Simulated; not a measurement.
# K4P4Na2In2, r2SCAN: a self-consistent calculation at fixed positions

Program: an electronic-structure code (development build), plane waves with its own PAW datasets. The cell is a slab in vacuum. It was generated, and needn't be a real material.

## Input

Lengths are in Å, energies in eV and positions fractional. Keys for the starting density, mixing and convergence are left out.

```yaml
crystal:
  lattice:
    - [6.544416, 0.0, 0.0]
    - [0.033335, 6.814836, 0.0]
    - [0.0, 0.0, 16.43729]
  atoms:
    - { symbol: K, position: [0.760589, 0.444172, 0.04531] }
    - { symbol: K, position: [0.770102, 0.979948, 0.397014] }
    - { symbol: K, position: [0.255557, 0.467261, 0.383609] }
    - { symbol: K, position: [0.27815, 0.979683, 0.07044] }
    - { symbol: P, position: [0.269496, 0.946819, 0.318211] }
    - { symbol: P, position: [0.257362, 0.563633, 0.136904] }
    - { symbol: P, position: [0.746364, 0.938177, 0.136983] }
    - { symbol: P, position: [0.733816, 0.550699, 0.315069] }
    - { symbol: Na, position: [0.001008, 0.217602, 0.211777] }
    - { symbol: Na, position: [0.469405, 0.214605, 0.21597] }
    - { symbol: In, position: [0.531593, 0.738704, 0.230477] }
    - { symbol: In, position: [0.988883, 0.720952, 0.233147] }
kpoints:
  mp_grid: { grid: [3, 3, 1], shift: [0.0, 0.5, 0.0] }
magnetization:
  spin_polarized: false
scf:
  occupations: { method: fermi_dirac }
  lower_state_search: "off"
hamiltonian:
  pseudopotentials: { kind: paw }
  xc: r2scan
basis:
  ecutwfc: 500
```

## Result

- Free energy: -23411.9402 eV per cell, -1950.9950 eV per atom (its zero depends on the PAW datasets)
- Energy extrapolated to zero smearing: -23411.9380 eV per cell
- Valence electrons: 100
- k-points at the start of the run: 5
- Spin: not polarised

Electrons near each atom are the smooth valence density's integral over a sphere (radii in Å: K 1.40, P 1.39, Na 1.40, In 1.40). The spheres may overlap, only waves up to 11 Å⁻¹ are summed, and the values aren't ionic charges.

| Atom | Electrons |
|---|---|
| K 1 | 7.79 |
| K 2 | 7.82 |
| K 3 | 7.81 |
| K 4 | 7.85 |
| P 5 | 4.35 |
| P 6 | 4.39 |
| P 7 | 4.46 |
| P 8 | 4.63 |
| Na 9 | 8.29 |
| Na 10 | 8.32 |
| In 11 | 11.72 |
| In 12 | 11.55 |

Long-wave Fourier components of the smooth valence density, as its integral over the cell times exp(-iG·r), in electrons:

| h k l | d, Å | Re | Im |
|---|---|---|---|
| 0 0 1 | 16.437 | 12.1 | -76.5 |
| 0 0 2 | 8.219 | -31.0 | -9.93 |
| 0 1 0 | 6.815 | 1.21 | 10.5 |
| 1 0 0 | 6.544 | -1.07 | 1.32 |
| 0 1 1 | 6.295 | 10.5 | -2.60 |
| 0 1 -1 | 6.295 | -10.7 | 0.12 |
| 1 0 1 | 6.080 | -1.16 | 1.03 |
| 1 0 -1 | 6.080 | -0.77 | -0.56 |
| 0 0 3 | 5.479 | -2.89 | 5.29 |
| 0 1 2 | 5.246 | -1.33 | -12.4 |
| 0 1 -2 | 5.246 | 0.77 | -6.93 |
| 1 0 2 | 5.120 | -0.97 | 2.02 |
| 1 0 -2 | 5.120 | 1.37 | 0.40 |
| 1 1 0 | 4.732 | -4.91 | -0.98 |

This state isn't known to be the ground state.
